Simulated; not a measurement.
# Zr2P2Se2, r2SCAN: a self-consistent calculation at fixed positions

Program: an electronic-structure code (development build), plane waves with its own PAW datasets. The cell is a known structure type with other elements put in, then strained and with its atoms displaced. It was generated, and needn't be a real material.

## Input

Lengths are in Å, energies in eV and positions fractional. Keys for the starting density, mixing and convergence are left out.

```yaml
crystal:
  lattice:
    - [0.002673, 0.017762, 5.008602]
    - [3.54004, -0.050399, 0.001919]
    - [1.678934, 6.335498, -2.480628]
  atoms:
    - { symbol: Zr, position: [0.581749, 0.904501, 0.222591] }
    - { symbol: Zr, position: [0.365494, 0.172291, 0.732042] }
    - { symbol: P, position: [0.232304, 0.473831, 0.001073] }
    - { symbol: P, position: [0.805524, 0.543433, 0.995266] }
    - { symbol: Se, position: [0.205467, 0.741089, 0.430252] }
    - { symbol: Se, position: [0.784589, 0.22674, 0.565756] }
kpoints:
  mp_grid: { grid: [4, 5, 3], shift: [0.0, 0.0, 0.0] }
magnetization:
  spin_polarized: false
scf:
  occupations: { method: tetrahedron }
  lower_state_search: "off"
hamiltonian:
  pseudopotentials: { kind: paw }
  xc: r2scan
basis:
  ecutwfc: 500
```

## Result

- Free energy: -20871.4062 eV per cell, -3478.5677 eV per atom (its zero depends on the PAW datasets)
- Valence electrons: 66
- k-points at the start of the run: 31
- Spin: not polarised

Electrons near each atom are the smooth valence density's integral over a sphere (radii in Å: Zr 1.40, P 1.39, Se 1.40). The spheres may overlap, only waves up to 11 Å⁻¹ are summed, and the values aren't ionic charges.

| Atom | Electrons |
|---|---|
| Zr 1 | 10.07 |
| Zr 2 | 10.12 |
| P 3 | 4.93 |
| P 4 | 4.67 |
| Se 5 | 15.30 |
| Se 6 | 15.22 |

Long-wave Fourier components of the smooth valence density, as its integral over the cell times exp(-iG·r), in electrons:

| h k l | d, Å | Re | Im |
|---|---|---|---|
| 0 0 1 | 6.367 | -17.9 | -0.15 |
| 1 0 0 | 4.672 | -5.15 | -2.14 |
| 1 0 -1 | 4.650 | -4.87 | -0.38 |
| 0 1 0 | 3.435 | 5.33 | -1.86 |
| 0 1 1 | 3.385 | 14.5 | 0.13 |
| 1 0 1 | 3.250 | -6.15 | 1.63 |
| 1 0 -2 | 3.227 | -2.60 | -1.39 |
| 0 0 2 | 3.184 | 6.93 | -3.11 |
| 1 1 0 | 2.892 | 8.23 | 3.88 |
| 1 -1 -1 | 2.889 | 10.2 | -4.70 |
| 0 1 -1 | 2.757 | -19.2 | 2.21 |
| 0 1 2 | 2.681 | -23.3 | -2.02 |
| 1 -1 0 | 2.658 | -19.5 | 1.17 |
| 1 1 -1 | 2.652 | -19.2 | -2.39 |

This state isn't known to be the ground state.
